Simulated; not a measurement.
# Zn2TbSb2, PBE: a self-consistent calculation at fixed positions

Program: an electronic-structure code (development build), plane waves with its own PAW datasets. The cell is disordered. It was generated, and needn't be a real material.

## Input

Lengths are in Å, energies in eV and positions fractional. Keys for the starting density, mixing and convergence are left out.

```yaml
crystal:
  lattice:
    - [4.57724, -0.365664, 0.682662]
    - [0.141514, 5.409878, -0.479428]
    - [-0.651406, 0.217019, 5.633726]
  atoms:
    - { symbol: Zn, position: [0.018962, 0.312809, 0.881722] }
    - { symbol: Zn, position: [0.898113, 0.268242, 0.346148] }
    - { symbol: Tb, position: [0.013999, 0.794902, 0.60716] }
    - { symbol: Sb, position: [0.435384, 0.530771, 0.200037] }
    - { symbol: Sb, position: [0.503886, 0.020878, 0.996292] }
kpoints:
  mp_grid: { grid: [4, 4, 3], shift: [0.5, 0.0, 0.5] }
magnetization:
  spin_polarized: false
scf:
  occupations: { method: fermi_dirac }
  lower_state_search: "off"
hamiltonian:
  pseudopotentials: { kind: paw }
  xc: pbe
basis:
  ecutwfc: 420
```

## Result

- Free energy: -29546.0807 eV per cell, -5909.2161 eV per atom (its zero depends on the PAW datasets)
- Energy extrapolated to zero smearing: -29545.6306 eV per cell
- Valence electrons: 73
- k-points at the start of the run: 24
- Spin: not polarised

Electrons near each atom are the smooth valence density's integral over a sphere (radii in Å: Zn 1.40, Tb 1.40, Sb 1.40). The spheres may overlap, only waves up to 11 Å⁻¹ are summed, and the values aren't ionic charges.

| Atom | Electrons |
|---|---|
| Zn 1 | 11.13 |
| Zn 2 | 11.12 |
| Tb 3 | 16.81 |
| Sb 4 | 13.08 |
| Sb 5 | 13.08 |

Long-wave Fourier components of the smooth valence density, as its integral over the cell times exp(-iG·r), in electrons:

| h k l | d, Å | Re | Im |
|---|---|---|---|
| 0 0 1 | 5.666 | 5.78 | -3.25 |
| 0 1 0 | 5.414 | -0.75 | -4.37 |
| 1 0 0 | 4.631 | 10.6 | -0.80 |
| 0 1 -1 | 4.017 | 10.5 | -23.5 |
| 0 1 1 | 3.819 | -5.64 | -1.07 |
| 1 -1 0 | 3.636 | -8.06 | 7.42 |
| 1 0 1 | 3.633 | -18.7 | 13.0 |
| 1 0 -1 | 3.540 | -22.7 | -20.7 |
| 1 1 0 | 3.412 | 4.61 | -0.16 |
| 1 -1 1 | 3.139 | 4.92 | 9.67 |
| 1 -1 -1 | 2.987 | -18.1 | 14.5 |
| 1 1 -1 | 2.939 | -8.63 | 4.17 |
| 1 1 1 | 2.907 | -20.4 | -19.4 |
| 0 0 2 | 2.833 | 1.86 | 0.27 |

This state isn't known to be the ground state.
